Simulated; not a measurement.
# La8Cu8Si8, PBE: a self-consistent calculation at fixed positions

Program: an electronic-structure code (development build), plane waves with its own PAW datasets. The cell is strained, with displaced atoms. It was generated, and needn't be a real material.

## Input

Lengths are in Å, energies in eV and positions fractional. Keys for the starting density, mixing and convergence are left out.

```yaml
crystal:
  lattice:
    - [8.685468, 0.124901, -0.07]
    - [-4.234566, 7.453975, 0.145661]
    - [-0.066914, 0.122148, 7.896236]
  atoms:
    - { symbol: La, position: [0.984256, 0.99337, 0.988951] }
    - { symbol: La, position: [0.988906, 0.500097, 0.000451] }
    - { symbol: La, position: [0.501646, 0.994778, 0.993677] }
    - { symbol: La, position: [0.49415, 0.500117, 0.996452] }
    - { symbol: La, position: [0.005356, 0.002248, 0.496134] }
    - { symbol: La, position: [0.995174, 0.493914, 0.494221] }
    - { symbol: La, position: [0.510108, 0.009828, 0.514456] }
    - { symbol: La, position: [0.501266, 0.483129, 0.504312] }
    - { symbol: Cu, position: [0.178446, 0.337399, 0.249742] }
    - { symbol: Cu, position: [0.157108, 0.839129, 0.251469] }
    - { symbol: Cu, position: [0.658977, 0.329279, 0.267502] }
    - { symbol: Cu, position: [0.66719, 0.834533, 0.250827] }
    - { symbol: Cu, position: [0.318003, 0.148251, 0.746049] }
    - { symbol: Cu, position: [0.329594, 0.665404, 0.749054] }
    - { symbol: Cu, position: [0.815775, 0.154374, 0.75391] }
    - { symbol: Cu, position: [0.831094, 0.642563, 0.753839] }
    - { symbol: Si, position: [0.176723, 0.341558, 0.748865] }
    - { symbol: Si, position: [0.161687, 0.83709, 0.743888] }
    - { symbol: Si, position: [0.672328, 0.339405, 0.762905] }
    - { symbol: Si, position: [0.674235, 0.848899, 0.748092] }
    - { symbol: Si, position: [0.329626, 0.177393, 0.246393] }
    - { symbol: Si, position: [0.314966, 0.672675, 0.255428] }
    - { symbol: Si, position: [0.838334, 0.169167, 0.231402] }
    - { symbol: Si, position: [0.858521, 0.676626, 0.253022] }
kpoints:
  mp_grid: { grid: [3, 3, 3], shift: [0.0, 0.0, 0.0] }
magnetization:
  spin_polarized: false
scf:
  occupations: { method: fermi_dirac }
hamiltonian:
  pseudopotentials: { kind: paw }
  xc: pbe
basis:
  ecutwfc: 420
```

## Result

- Free energy: -108101.8552 eV per cell, -4504.2440 eV per atom (its zero depends on the PAW datasets)
- Energy extrapolated to zero smearing: -108101.7151 eV per cell
- Valence electrons: 272
- k-points at the start of the run: 14
- Spin: not polarised

Electrons near each atom are the smooth valence density's integral over a sphere (radii in Å: La 1.40, Cu 1.40, Si 1.40). The spheres may overlap, only waves up to 11 Å⁻¹ are summed, and the values aren't ionic charges.

| Atom | Electrons |
|---|---|
| La 1 | 8.24 |
| La 2 | 8.23 |
| La 3 | 8.23 |
| La 4 | 8.21 |
| La 5 | 8.23 |
| La 6 | 8.25 |
| La 7 | 8.23 |
| La 8 | 8.21 |
| Cu 9 | 18.62 |
| Cu 10 | 18.71 |
| Cu 11 | 18.55 |
| Cu 12 | 18.48 |
| Cu 13 | 18.63 |
| Cu 14 | 18.56 |
| Cu 15 | 18.68 |
| Cu 16 | 18.65 |
| Si 17 | 3.33 |
| Si 18 | 3.41 |
| Si 19 | 3.46 |
| Si 20 | 3.42 |
| Si 21 | 3.40 |
| Si 22 | 3.30 |
| Si 23 | 3.36 |
| Si 24 | 3.42 |

Long-wave Fourier components of the smooth valence density, as the integral over the cell of the density times exp(-iG·r), in electrons:

| h k l | d, Å | Re | Im |
|---|---|---|---|
| 0 0 1 | 7.893 | -1.50 | 1.81 |
| 1 0 0 | 7.614 | 0.04 | 0.97 |
| 0 1 0 | 7.511 | 1.40 | -1.46 |
| 1 -1 0 | 7.424 | -1.11 | -3.91 |
| 0 1 1 | 5.526 | 0.13 | 4.35 |
| 1 -1 -1 | 5.490 | 0.43 | 8.93 |
| 1 0 1 | 5.481 | 0.29 | -0.42 |
| 1 0 -1 | 5.479 | 2.72 | 2.11 |
| 0 1 -1 | 5.360 | 1.03 | 2.02 |
| 1 -1 1 | 5.329 | 0.68 | -1.72 |
| 1 1 0 | 4.394 | 0.36 | 3.27 |
| 2 -1 0 | 4.341 | 0.01 | -9.95 |
| 1 -2 0 | 4.284 | 0.83 | 4.22 |
| 0 0 2 | 3.946 | -97.7 | 5.13 |

This state isn't known to be the ground state.
